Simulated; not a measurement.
# B3NaBa4O6, a composed functional: a self-consistent calculation at fixed positions

Program: an electronic-structure code (development build), plane waves with its own PAW datasets. The cell is a known structure type with other elements put in, at an estimated volume. It was generated, and needn't be a real material.

## Input

Lengths are in Å, energies in eV and positions fractional. Keys for the starting density, mixing and convergence are left out.

```yaml
crystal:
  lattice:
    - [-3.893895, 3.893895, 3.893895]
    - [3.893895, -3.893895, 3.893895]
    - [3.893895, 3.893895, -3.893895]
  atoms:
    - { symbol: B, position: [0.0, 0.5, 0.5] }
    - { symbol: B, position: [0.5, 0.0, 0.5] }
    - { symbol: B, position: [0.5, 0.5, 0.0] }
    - { symbol: Na, position: [0.0, 0.0, 0.0] }
    - { symbol: Ba, position: [0.5, 0.5, 0.5] }
    - { symbol: Ba, position: [0.5, 0.0, 0.0] }
    - { symbol: Ba, position: [0.0, 0.0, 0.5] }
    - { symbol: Ba, position: [0.0, 0.5, 0.0] }
    - { symbol: O, position: [0.0, 0.3311, 0.3311] }
    - { symbol: O, position: [0.3311, 0.0, 0.3311] }
    - { symbol: O, position: [0.0, 0.6689, 0.6689] }
    - { symbol: O, position: [0.6689, 0.0, 0.6689] }
    - { symbol: O, position: [0.3311, 0.3311, 0.0] }
    - { symbol: O, position: [0.6689, 0.6689, 0.0] }
kpoints:
  mp_grid: { grid: [3, 3, 3], shift: [0.0, 0.0, 0.0] }
magnetization:
  spin_polarized: false
scf:
  occupations: { method: fermi_dirac }
  lower_state_search: "off"
hamiltonian:
  pseudopotentials: { kind: paw }
  xc: { exchange: { rpw86: 0.13, rpbe: 0.87 }, correlation: pbesol }
total_charge: 1
basis:
  ecutwfc: 420
```

## Result

- Free energy: -29312.4850 eV per cell, -2093.7489 eV per atom (its zero depends on the PAW datasets)
- Energy extrapolated to zero smearing: -29312.2998 eV per cell
- Valence electrons: 93
- k-points at the start of the run: 4
- Spin: not polarised

Electrons near each atom are the smooth valence density's integral over a sphere (radii in Å: B 1.15, Na 1.40, Ba 1.40, O 0.95). The spheres may overlap, only waves up to 11 Å⁻¹ are summed, and the values aren't ionic charges.

| Atom | Electrons |
|---|---|
| B 1 | 4.75 |
| B 2 | 4.75 |
| B 3 | 4.75 |
| Na 4 | 8.23 |
| Ba 5 | 7.44 |
| Ba 6 | 7.44 |
| Ba 7 | 7.44 |
| Ba 8 | 7.44 |
| O 9 | 5.86 |
| O 10 | 5.86 |
| O 11 | 5.86 |
| O 12 | 5.86 |
| O 13 | 5.86 |
| O 14 | 5.86 |

Long-wave Fourier components of the smooth valence density, as its integral over the cell times exp(-iG·r), in electrons:

| h k l | d, Å | Re | Im |
|---|---|---|---|
| 0 0 1 | 5.507 | 5.78 | 0.00 |
| 0 1 0 | 5.507 | 5.78 | 0.00 |
| 0 1 -1 | 5.507 | 5.78 | 0.00 |
| 1 0 0 | 5.507 | 5.78 | 0.00 |
| 1 0 -1 | 5.507 | 5.78 | 0.00 |
| 1 -1 0 | 5.507 | 5.78 | 0.00 |
| 1 1 -1 | 3.894 | 6.98 | 0.00 |
| 1 -1 1 | 3.894 | 6.98 | 0.00 |
| 1 -1 -1 | 3.894 | 6.98 | 0.00 |
| 1 0 1 | 3.179 | -8.45 | 0.00 |
| 1 1 0 | 3.179 | -8.45 | 0.00 |
| 0 1 1 | 3.179 | -8.45 | 0.00 |
| 0 1 -2 | 3.179 | -8.45 | 0.00 |
| 0 2 -1 | 3.179 | -8.45 | 0.00 |

This state isn't known to be the ground state.
